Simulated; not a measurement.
# MnS2W, PBEsol: a self-consistent calculation at fixed positions

Program: an electronic-structure code (development build), plane waves with its own PAW datasets. The cell is a known structure type with other elements put in, at an estimated volume. It was generated, and needn't be a real material.

## Input

Lengths are in Å, energies in eV and positions fractional. Keys for the starting density, mixing and convergence are left out.

```yaml
crystal:
  lattice:
    - [3.619753, 0.0, 0.0]
    - [-1.809877, 3.134804, 0.0]
    - [-1.809877, 1.044935, 6.545167]
  atoms:
    - { symbol: Mn, position: [0.5, 0.5, 0.5] }
    - { symbol: S, position: [0.2329, 0.7671, 0.6987] }
    - { symbol: S, position: [0.7671, 0.2329, 0.3013] }
    - { symbol: W, position: [0.0, 0.0, 0.0] }
kpoints:
  mp_grid: { grid: [6, 6, 3], shift: [0.5, 0.5, 0.0] }
magnetization:
  spin_polarized: false
scf:
  occupations: { method: gaussian, width: 0.0347 }
  lower_state_search: "off"
hamiltonian:
  pseudopotentials: { kind: paw }
  xc: pbesol
basis:
  ecutwfc: 420
```

## Result

- Free energy: -15891.2729 eV per cell, -3972.8182 eV per atom (its zero depends on the PAW datasets)
- Energy extrapolated to zero smearing: -15891.2687 eV per cell
- Valence electrons: 41
- k-points at the start of the run: 33
- Spin: not polarised

Electrons near each atom are the smooth valence density's integral over a sphere (radii in Å: Mn 1.40, S 1.32, W 1.40). The spheres may overlap, only waves up to 11 Å⁻¹ are summed, and the values aren't ionic charges.

| Atom | Electrons |
|---|---|
| Mn 1 | 14.45 |
| S 2 | 5.29 |
| S 3 | 5.29 |
| W 4 | 11.82 |

Long-wave Fourier components of the smooth valence density, as its integral over the cell times exp(-iG·r), in electrons:

| h k l | d, Å | Re | Im |
|---|---|---|---|
| 0 0 1 | 6.545 | -4.93 | 0.00 |
| 0 0 2 | 3.273 | 14.2 | 0.00 |
| 1 0 0 | 3.096 | -2.54 | 0.00 |
| 0 1 0 | 3.096 | -2.54 | 0.00 |
| 1 -1 -1 | 3.096 | -2.54 | 0.00 |
| 0 1 1 | 2.986 | 12.6 | 0.00 |
| 1 0 -1 | 2.986 | 12.6 | 0.00 |
| 1 -1 0 | 2.986 | 12.6 | 0.00 |
| 1 0 1 | 2.642 | 19.2 | 0.00 |
| 1 -1 -2 | 2.642 | 19.2 | 0.00 |
| 0 1 -1 | 2.642 | 19.2 | 0.00 |
| 1 -1 1 | 2.450 | -1.76 | 0.00 |
| 0 1 2 | 2.450 | -1.76 | 0.00 |
| 1 0 -2 | 2.450 | -1.76 | 0.00 |

This state isn't known to be the ground state.
